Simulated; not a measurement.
# As4Dy4Li4, r2SCAN: a self-consistent calculation at fixed positions

Program: an electronic-structure code (development build), plane waves with its own PAW datasets. The cell is a known structure type with other elements put in, at an estimated volume. It was generated, and needn't be a real material.

## Input

Lengths are in Å, energies in eV and positions fractional. Keys for the starting density, mixing and convergence are left out.

```yaml
crystal:
  lattice:
    - [7.435248, 0.0, 0.0]
    - [0.0, 4.391443, 0.0]
    - [0.0, 0.0, 7.818884]
  atoms:
    - { symbol: As, position: [0.27496, 0.25, 0.40622] }
    - { symbol: As, position: [0.22504, 0.75, 0.90622] }
    - { symbol: As, position: [0.77496, 0.25, 0.09378] }
    - { symbol: As, position: [0.72504, 0.75, 0.59378] }
    - { symbol: Dy, position: [0.00642, 0.25, 0.70636] }
    - { symbol: Dy, position: [0.49358, 0.75, 0.20636] }
    - { symbol: Dy, position: [0.50642, 0.25, 0.79364] }
    - { symbol: Dy, position: [0.99358, 0.75, 0.29364] }
    - { symbol: Li, position: [0.157, 0.25, 0.074] }
    - { symbol: Li, position: [0.343, 0.75, 0.574] }
    - { symbol: Li, position: [0.657, 0.25, 0.426] }
    - { symbol: Li, position: [0.843, 0.75, 0.926] }
kpoints:
  mp_grid: { grid: [3, 4, 3], shift: [0.0, 0.0, 0.0] }
magnetization:
  spin_polarized: false
scf:
  occupations: { method: gaussian, width: 0.0145 }
  lower_state_search: standard
hamiltonian:
  pseudopotentials: { kind: paw }
  xc: r2scan
basis:
  ecutwfc: 500
```

## Result

- Free energy: -62745.5858 eV per cell, -5228.7988 eV per atom (its zero depends on the PAW datasets)
- Energy extrapolated to zero smearing: -62745.5820 eV per cell
- Valence electrons: 152
- k-points at the start of the run: 12
- Spin: not polarised

Electrons near each atom are the smooth valence density's integral over a sphere (radii in Å: As 1.40, Dy 1.40, Li 1.40). The spheres may overlap, only waves up to 11 Å⁻¹ are summed, and the values aren't ionic charges.

| Atom | Electrons |
|---|---|
| As 1 | 14.17 |
| As 2 | 14.17 |
| As 3 | 14.17 |
| As 4 | 14.17 |
| Dy 5 | 17.81 |
| Dy 6 | 17.81 |
| Dy 7 | 17.81 |
| Dy 8 | 17.81 |
| Li 9 | 2.83 |
| Li 10 | 2.83 |
| Li 11 | 2.83 |
| Li 12 | 2.83 |

Long-wave Fourier components of the smooth valence density, as its integral over the cell times exp(-iG·r), in electrons:

| h k l | d, Å | Re | Im |
|---|---|---|---|
| 1 0 1 | 5.388 | -6.58 | 0.00 |
| 1 0 -1 | 5.388 | -6.58 | 0.00 |
| 0 0 2 | 3.909 | -27.4 | 0.00 |
| 0 1 1 | 3.829 | 26.6 | 0.00 |
| 0 1 -1 | 3.829 | -26.6 | 0.00 |
| 2 0 0 | 3.718 | 10.4 | 0.00 |
| 1 0 2 | 3.460 | 34.0 | 0.00 |
| 1 0 -2 | 3.460 | -34.0 | 0.00 |
| 1 1 1 | 3.404 | 30.7 | 0.00 |
| 1 1 -1 | 3.404 | 30.7 | 0.00 |
| 1 -1 1 | 3.404 | -30.7 | 0.00 |
| 1 -1 -1 | 3.404 | -30.7 | 0.00 |
| 2 0 1 | 3.357 | 8.51 | 0.00 |
| 2 0 -1 | 3.357 | -8.51 | 0.00 |

This state isn't known to be the ground state.
